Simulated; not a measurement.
# MnAgF3, r2SCAN +U: a self-consistent calculation at fixed positions

Program: an electronic-structure code (development build), plane waves with its own PAW datasets. The cell is a known structure type with other elements put in, then strained and with its atoms displaced. It was generated, and needn't be a real material.

## Input

Lengths are in Å, energies in eV and positions fractional. Keys for the starting density, mixing and convergence are left out.

```yaml
crystal:
  lattice:
    - [3.895804, 0.008591, 0.042259]
    - [0.008591, 3.862712, -0.005074]
    - [0.042259, -0.005074, 3.907857]
  atoms:
    - { symbol: Mn, position: [0.503168, 0.505526, 0.487196] }
    - { symbol: Ag, position: [0.00378, 0.001742, 0.010512] }
    - { symbol: F, position: [0.493388, 0.478617, 0.997819] }
    - { symbol: F, position: [0.996127, 0.48509, 0.498938] }
    - { symbol: F, position: [0.49326, 0.009421, 0.512201] }
kpoints:
  mp_grid: { grid: [5, 5, 5], shift: [0.0, 0.0, 0.5] }
magnetization:
  spin_polarized: true
scf:
  occupations: { method: fermi_dirac, width: 0.0485 }
hamiltonian:
  pseudopotentials: { kind: paw }
  xc: r2scan
  hubbard:
    projectors: all-electron-ortho-atomic
    sites: [{ species: Mn, l: d, u_eff: 1.45 }]
basis:
  ecutwfc: 500
```

## Result

- Free energy: -13938.3367 eV per cell, -2787.6673 eV per atom (its zero depends on the PAW datasets)
- Energy extrapolated to zero smearing: -13938.3322 eV per cell
- Valence electrons: 55
- k-points at the start of the run: 63
- Spin: collinear
- Total spin moment of the cell: about 4.8 μB

Electrons near each atom are the smooth valence density's integral over a sphere (radii in Å: Mn 1.40, Ag 1.40, F 0.96). The spheres may overlap, only waves up to 11 Å⁻¹ are summed, and the values aren't ionic charges. The spin moments are the program's own, from other spheres that don't overlap.

| Atom | Electrons | Spin moment, μB |
|---|---|---|
| Mn 1 | 15.13 | 3.94 |
| Ag 2 | 17.77 | 0.00 |
| F 3 | 6.80 | 0.07 |
| F 4 | 6.80 | 0.07 |
| F 5 | 6.81 | 0.07 |

Eigenvalues of the Hubbard occupation matrices (spin up; spin down):

- Mn 1 3d: 0.93 0.95 1.00 1.00 1.00; 0.04 0.04 0.04 0.10 0.10

Long-wave Fourier components of the smooth valence density, as the integral over the cell of the density times exp(-iG·r), in electrons:

| h k l | d, Å | Re | Im |
|---|---|---|---|
| 0 0 1 | 3.907 | -3.05 | -1.40 |
| 1 0 0 | 3.895 | -3.07 | -0.48 |
| 0 1 0 | 3.863 | -3.01 | -1.50 |
| 1 0 1 | 2.789 | 16.6 | -1.12 |
| 0 1 -1 | 2.751 | 16.4 | -0.74 |
| 1 1 0 | 2.749 | 16.4 | -0.56 |
| 0 1 1 | 2.743 | 16.5 | 0.00 |
| 1 -1 0 | 2.737 | 16.4 | -0.66 |
| 1 0 -1 | 2.729 | 16.3 | -0.10 |
| 1 1 1 | 2.263 | 14.8 | -0.22 |
| 1 -1 1 | 2.260 | 14.9 | -2.13 |
| 1 1 -1 | 2.234 | 14.7 | 2.94 |
| 1 -1 -1 | 2.224 | 14.6 | 1.05 |
| 0 0 2 | 1.954 | 27.3 | -0.32 |

This state isn't known to be the ground state.
